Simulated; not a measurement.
# RhHS4CrLi, r2SCAN: a self-consistent calculation at fixed positions

Program: an electronic-structure code (development build), plane waves with its own PAW datasets. The cell is a stack of two films. It was generated, and needn't be a real material.

## Input

Lengths are in Å, energies in eV and positions fractional. Keys for the starting density, mixing and convergence are left out.

```yaml
crystal:
  lattice:
    - [6.594633, 0.05031, 0.007993]
    - [-0.83608, 3.288548, 0.015103]
    - [0.00737, 0.030146, 6.526462]
  atoms:
    - { symbol: Rh, position: [0.444035, 0.381532, 0.382291] }
    - { symbol: H, position: [0.891531, 0.102266, 0.166595] }
    - { symbol: S, position: [0.682873, 0.51753, 0.034236] }
    - { symbol: S, position: [0.125314, 0.717684, 0.281163] }
    - { symbol: Cr, position: [0.152588, 0.171387, 0.595213] }
    - { symbol: S, position: [0.259527, 0.77473, 0.84554] }
    - { symbol: S, position: [0.835897, 0.039918, 0.793683] }
    - { symbol: Li, position: [0.545542, 0.389769, 0.807082] }
kpoints:
  mp_grid: { grid: [3, 6, 3], shift: [0.5, 0.5, 0.5] }
magnetization:
  spin_polarized: false
scf:
  occupations: { method: gaussian, width: 0.015 }
  lower_state_search: "off"
hamiltonian:
  pseudopotentials: { kind: paw }
  xc: r2scan
basis:
  ecutwfc: 500
```

## Result

- Free energy: -13637.0187 eV per cell, -1704.6273 eV per atom (its zero depends on the PAW datasets)
- Energy extrapolated to zero smearing: -13637.0181 eV per cell
- Valence electrons: 59
- k-points at the start of the run: 27
- Spin: not polarised

Electrons near each atom are the smooth valence density's integral over a sphere (radii in Å: Rh 1.40, H 0.66, S 1.32, Cr 1.40, Li 1.40). The spheres may overlap, only waves up to 11 Å⁻¹ are summed, and the values aren't ionic charges.

| Atom | Electrons |
|---|---|
| Rh 1 | 15.94 |
| H 2 | 0.41 |
| S 3 | 5.28 |
| S 4 | 5.07 |
| Cr 5 | 13.31 |
| S 6 | 5.23 |
| S 7 | 5.20 |
| Li 8 | 3.95 |

Long-wave Fourier components of the smooth valence density, as its integral over the cell times exp(-iG·r), in electrons:

| h k l | d, Å | Re | Im |
|---|---|---|---|
| 0 0 1 | 6.526 | -12.2 | 1.50 |
| 1 0 0 | 6.404 | -5.11 | -14.0 |
| 1 0 1 | 4.581 | 1.62 | 23.7 |
| 1 0 -1 | 4.560 | 1.93 | 5.52 |
| 0 1 0 | 3.295 | -4.96 | -12.6 |
| 1 -1 0 | 3.264 | 18.4 | -5.89 |
| 0 0 2 | 3.263 | -0.78 | 7.16 |
| 2 0 0 | 3.202 | 0.89 | -4.21 |
| 0 1 1 | 2.953 | 1.85 | 22.0 |
| 0 1 -1 | 2.930 | -1.25 | 2.69 |
| 1 -1 -1 | 2.928 | -8.61 | 0.69 |
| 1 0 2 | 2.913 | -2.01 | -15.5 |
| 1 -1 1 | 2.911 | -18.9 | 0.28 |
| 1 0 -2 | 2.902 | -0.79 | 13.6 |

This state isn't known to be the ground state.
